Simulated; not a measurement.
# Ba2Co2S4, r2SCAN: a self-consistent calculation at fixed positions

Program: an electronic-structure code (development build), plane waves with its own PAW datasets. The cell is strained, with displaced atoms. It was generated, and needn't be a real material.

## Input

Lengths are in Å, energies in eV and positions fractional. Keys for the starting density, mixing and convergence are left out.

```yaml
crystal:
  lattice:
    - [4.639712, 0.000957, -0.005529]
    - [0.00187, 9.066306, -0.00584]
    - [-0.040326, -0.002993, 4.638327]
  atoms:
    - { symbol: Ba, position: [0.752089, 0.194945, 0.782107] }
    - { symbol: Ba, position: [0.231022, 0.786684, 0.274402] }
    - { symbol: Co, position: [0.770573, 0.592638, 0.80442] }
    - { symbol: Co, position: [0.23721, 0.396919, 0.256827] }
    - { symbol: S, position: [0.741717, 0.82099, 0.709612] }
    - { symbol: S, position: [0.238586, 0.158346, 0.257864] }
    - { symbol: S, position: [0.802041, 0.495166, 0.258661] }
    - { symbol: S, position: [0.260082, 0.505508, 0.754935] }
kpoints:
  mp_grid: { grid: [4, 2, 4], shift: [0.0, 0.0, 0.0] }
magnetization:
  spin_polarized: false
scf:
  occupations: { method: fermi_dirac, width: 0.0902 }
  lower_state_search: "off"
hamiltonian:
  pseudopotentials: { kind: paw }
  xc: r2scan
basis:
  ecutwfc: 500
```

## Result

- Free energy: -25824.4398 eV per cell, -3228.0550 eV per atom (its zero depends on the PAW datasets)
- Energy extrapolated to zero smearing: -25824.3585 eV per cell
- Valence electrons: 78
- k-points at the start of the run: 20
- Spin: not polarised

Electrons near each atom are the smooth valence density's integral over a sphere (radii in Å: Ba 1.40, Co 1.39, S 1.32). The spheres may overlap, only waves up to 11 Å⁻¹ are summed, and the values aren't ionic charges.

| Atom | Electrons |
|---|---|
| Ba 1 | 7.31 |
| Ba 2 | 7.33 |
| Co 3 | 16.74 |
| Co 4 | 16.70 |
| S 5 | 5.45 |
| S 6 | 5.40 |
| S 7 | 5.37 |
| S 8 | 5.30 |

Long-wave Fourier components of the smooth valence density, as the integral over the cell of the density times exp(-iG·r), in electrons:

| h k l | d, Å | Re | Im |
|---|---|---|---|
| 0 1 0 | 9.066 | -27.4 | -0.20 |
| 1 0 0 | 4.639 | 5.11 | -0.27 |
| 0 0 1 | 4.638 | 3.19 | -1.04 |
| 0 2 0 | 4.533 | 3.89 | -1.10 |
| 0 1 -1 | 4.131 | 9.30 | 0.24 |
| 1 1 0 | 4.131 | -16.2 | 0.26 |
| 1 -1 0 | 4.130 | 9.72 | -0.54 |
| 0 1 1 | 4.127 | -16.9 | 0.66 |
| 1 0 -1 | 3.296 | 33.8 | 6.95 |
| 1 0 1 | 3.264 | -32.7 | 4.02 |
| 0 2 -1 | 3.244 | -21.3 | -7.03 |
| 1 2 0 | 3.243 | 24.3 | 0.61 |
| 1 -2 0 | 3.242 | -21.8 | 1.84 |
| 0 2 1 | 3.240 | 25.2 | -4.60 |

This state isn't known to be the ground state. Spin polarisation was switched off, and a magnetic state may lie much lower.
